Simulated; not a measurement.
# Br2Sr2H2, r2SCAN: a self-consistent calculation at fixed positions

Program: an electronic-structure code (development build), plane waves with its own PAW datasets. The cell is a known structure type with other elements put in, at an estimated volume. It was generated, and needn't be a real material.

## Input

Lengths are in Å, energies in eV and positions fractional. Keys for the starting density, mixing and convergence are left out.

```yaml
crystal:
  lattice:
    - [4.447634, 0.0, 0.0]
    - [0.0, 4.447634, 0.0]
    - [0.0, 0.0, 7.25243]
  atoms:
    - { symbol: Br, position: [0.25, 0.25, 0.6556] }
    - { symbol: Br, position: [0.75, 0.75, 0.3444] }
    - { symbol: Sr, position: [0.25, 0.25, 0.196] }
    - { symbol: Sr, position: [0.75, 0.75, 0.804] }
    - { symbol: H, position: [0.75, 0.25, 0.0] }
    - { symbol: H, position: [0.25, 0.75, 0.0] }
kpoints:
  mp_grid: { grid: [4, 4, 3], shift: [0.5, 0.5, 0.5] }
magnetization:
  spin_polarized: false
scf:
  occupations: { method: fermi_dirac }
  lower_state_search: "off"
hamiltonian:
  pseudopotentials: { kind: paw }
  xc: r2scan
basis:
  ecutwfc: 500
```

## Result

- Free energy: -12737.3164 eV per cell, -2122.8861 eV per atom (its zero depends on the PAW datasets)
- Energy extrapolated to zero smearing: -12737.3164 eV per cell
- Valence electrons: 36
- k-points at the start of the run: 6
- Spin: not polarised

Electrons near each atom are the smooth valence density's integral over a sphere (radii in Å: Br 1.40, Sr 1.40, H 0.66). The spheres may overlap, only waves up to 11 Å⁻¹ are summed, and the values aren't ionic charges.

| Atom | Electrons |
|---|---|
| Br 1 | 6.13 |
| Br 2 | 6.13 |
| Sr 3 | 7.93 |
| Sr 4 | 7.93 |
| H 5 | 0.64 |
| H 6 | 0.64 |

Long-wave Fourier components of the smooth valence density, as its integral over the cell times exp(-iG·r), in electrons:

| h k l | d, Å | Re | Im |
|---|---|---|---|
| 0 0 1 | 7.252 | 0.84 | 0.00 |
| 0 1 1 | 3.792 | -4.13 | 0.00 |
| 0 1 -1 | 3.792 | 4.13 | 0.00 |
| 1 0 1 | 3.792 | -4.13 | 0.00 |
| 1 0 -1 | 3.792 | 4.13 | 0.00 |
| 0 0 2 | 3.626 | -9.68 | 0.00 |
| 1 1 0 | 3.145 | -14.3 | 0.00 |
| 1 -1 0 | 3.145 | 14.3 | 0.00 |
| 1 1 1 | 2.885 | 1.69 | 0.00 |
| 1 1 -1 | 2.885 | 1.69 | 0.00 |
| 1 -1 1 | 2.885 | -1.69 | 0.00 |
| 1 -1 -1 | 2.885 | -1.69 | 0.00 |
| 0 1 2 | 2.811 | -10.1 | 0.00 |
| 0 1 -2 | 2.811 | 10.1 | 0.00 |

This state isn't known to be the ground state.
